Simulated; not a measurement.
# NdO, PBE +U with spin-orbit coupling: a self-consistent calculation at fixed positions

Program: an electronic-structure code (development build), plane waves with its own PAW datasets. The cell is a known structure type with other elements put in, at an estimated volume, with no exact symmetry. It was generated, and needn't be a real material.

## Input

Lengths are in Å, energies in eV and positions fractional. Keys for the starting density, mixing and convergence are left out.

```yaml
crystal:
  lattice:
    - [0.0, 2.61812904, 2.61812904]
    - [2.61812904, 0.0, 2.61812904]
    - [2.61812904, 2.61812904, 0.0]
  atoms:
    - { symbol: Nd, position: [0.970690735, 0.998382382, 0.026954757] }
    - { symbol: O, position: [0.51945317, 0.480268597, 0.49881178] }
kpoints:
  mp_grid: { grid: [6, 6, 6], shift: [0.0, 0.0, 0.0] }
magnetization:
  noncollinear: true
  spin_orbit: true
scf:
  occupations: { method: fermi_dirac, width: 0.026 }
hamiltonian:
  pseudopotentials: { kind: paw_fr }
  xc: pbe
  hubbard:
    projectors: all-electron-ortho-atomic
    sites: [{ species: Nd, l: f, u: 6.58, j: 0.89 }]
basis:
  ecutwfc: 420
```

## Result

- Free energy: -7906.1628 eV per cell, -3953.0814 eV per atom (its zero depends on the PAW datasets)
- Energy extrapolated to zero smearing: -7906.1614 eV per cell
- Valence electrons: 20
- k-points at the start of the run: 112
- Spin: spinor wavefunctions, with every site's spin moment under 0.01 μB

Electrons near each atom are the smooth valence density's integral over a sphere (radii in Å: Nd 1.40, O 0.95). The spheres may overlap, only waves up to 11 Å⁻¹ are summed, and the values aren't ionic charges.

| Atom | Electrons |
|---|---|
| Nd 1 | 11.68 |
| O 2 | 5.60 |

Eigenvalues of the Hubbard occupation matrices (spin and orbital together):

- Nd 1 4f: 0.00 0.00 0.00 0.00 0.00 0.00 0.01 0.01 0.01 0.01 0.89 0.89 0.95 0.95

Long-wave Fourier components of the smooth valence density, as its integral over the cell times exp(-iG·r), in electrons:

| h k l | d, Å | Re | Im |
|---|---|---|---|
| 0 0 1 | 3.023 | 2.14 | -1.18 |
| 0 1 0 | 3.023 | 2.27 | -0.49 |
| 1 0 0 | 3.023 | 2.18 | 1.81 |
| 1 1 1 | 3.023 | 2.23 | 0.12 |
| 0 1 1 | 2.618 | 9.63 | -0.34 |
| 1 0 1 | 2.618 | 9.71 | -0.39 |
| 1 1 0 | 2.618 | 9.63 | 1.09 |
| 0 1 -1 | 1.851 | 5.26 | 0.78 |
| 1 0 -1 | 1.851 | 5.12 | 0.57 |
| 1 1 2 | 1.851 | 5.29 | -0.34 |
| 1 2 1 | 1.851 | 5.29 | 0.45 |
| 1 -1 0 | 1.851 | 5.19 | -0.19 |
| 2 1 1 | 1.851 | 5.24 | 0.25 |
| 0 1 2 | 1.579 | -0.53 | -0.75 |

A later search on this cell and these settings reached a lower state, so the state above isn't the ground state. An open f shell has many self-consistent states, and a run often ends in a higher one.
